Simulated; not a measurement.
# Ag4O4Rb4, PBE: a self-consistent calculation at fixed positions

Program: an electronic-structure code (development build), plane waves with its own PAW datasets. The cell is disordered. It was generated, and needn't be a real material.

## Input

Lengths are in Å, energies in eV and positions fractional. Keys for the starting density, mixing and convergence are left out.

```yaml
crystal:
  lattice:
    - [7.226545, -0.386788, 0.142882]
    - [0.86312, 7.69922, -0.019712]
    - [-0.996337, -0.204277, 5.309071]
  atoms:
    - { symbol: Ag, position: [0.170341, 0.095983, 0.785765] }
    - { symbol: Ag, position: [0.881393, 0.510011, 0.776396] }
    - { symbol: Ag, position: [0.961845, 0.822698, 0.086975] }
    - { symbol: Ag, position: [0.318243, 0.950315, 0.249885] }
    - { symbol: O, position: [0.807881, 0.722821, 0.403623] }
    - { symbol: O, position: [0.690744, 0.588381, 0.130413] }
    - { symbol: O, position: [0.519631, 0.700323, 0.308277] }
    - { symbol: O, position: [0.146262, 0.611016, 0.306654] }
    - { symbol: Rb, position: [0.640383, 0.096179, 0.708063] }
    - { symbol: Rb, position: [0.410152, 0.358664, 0.18683] }
    - { symbol: Rb, position: [0.935026, 0.261546, 0.286361] }
    - { symbol: Rb, position: [0.371155, 0.711573, 0.749408] }
kpoints:
  mp_grid: { grid: [3, 3, 4], shift: [0.0, 0.5, 0.0] }
magnetization:
  spin_polarized: false
scf:
  occupations: { method: fermi_dirac }
  lower_state_search: "off"
hamiltonian:
  pseudopotentials: { kind: paw }
  xc: pbe
basis:
  ecutwfc: 420
```

## Result

- Free energy: -45688.6240 eV per cell, -3807.3853 eV per atom (its zero depends on the PAW datasets)
- Energy extrapolated to zero smearing: -45688.4798 eV per cell
- Valence electrons: 136
- k-points at the start of the run: 19
- Spin: not polarised

Electrons near each atom are the smooth valence density's integral over a sphere (radii in Å: Ag 1.40, O 0.95, Rb 1.40). The spheres may overlap, only waves up to 11 Å⁻¹ are summed, and the values aren't ionic charges.

| Atom | Electrons |
|---|---|
| Ag 1 | 17.96 |
| Ag 2 | 17.85 |
| Ag 3 | 17.91 |
| Ag 4 | 17.97 |
| O 5 | 5.26 |
| O 6 | 5.32 |
| O 7 | 5.34 |
| O 8 | 5.37 |
| Rb 9 | 7.46 |
| Rb 10 | 7.50 |
| Rb 11 | 7.48 |
| Rb 12 | 7.50 |

Long-wave Fourier components of the smooth valence density, as the integral over the cell of the density times exp(-iG·r), in electrons:

| h k l | d, Å | Re | Im |
|---|---|---|---|
| 0 1 0 | 7.724 | 8.45 | 20.0 |
| 1 0 0 | 7.133 | 19.5 | -9.40 |
| 1 1 0 | 5.373 | -9.75 | -27.9 |
| 0 0 1 | 5.327 | 15.1 | -9.83 |
| 1 -1 0 | 5.117 | 2.07 | -32.5 |
| 1 0 -1 | 4.638 | 19.7 | -11.6 |
| 0 1 -1 | 4.495 | -16.6 | 9.89 |
| 0 1 1 | 4.282 | 23.0 | 0.20 |
| 1 1 -1 | 4.119 | -7.69 | 13.8 |
| 1 0 1 | 3.975 | 4.76 | 10.3 |
| 0 2 0 | 3.862 | 7.92 | -11.0 |
| 1 -1 -1 | 3.847 | 14.3 | -11.9 |
| 2 0 0 | 3.567 | -2.56 | 21.7 |
| 1 -1 1 | 3.551 | 11.9 | -20.8 |

This state isn't known to be the ground state.
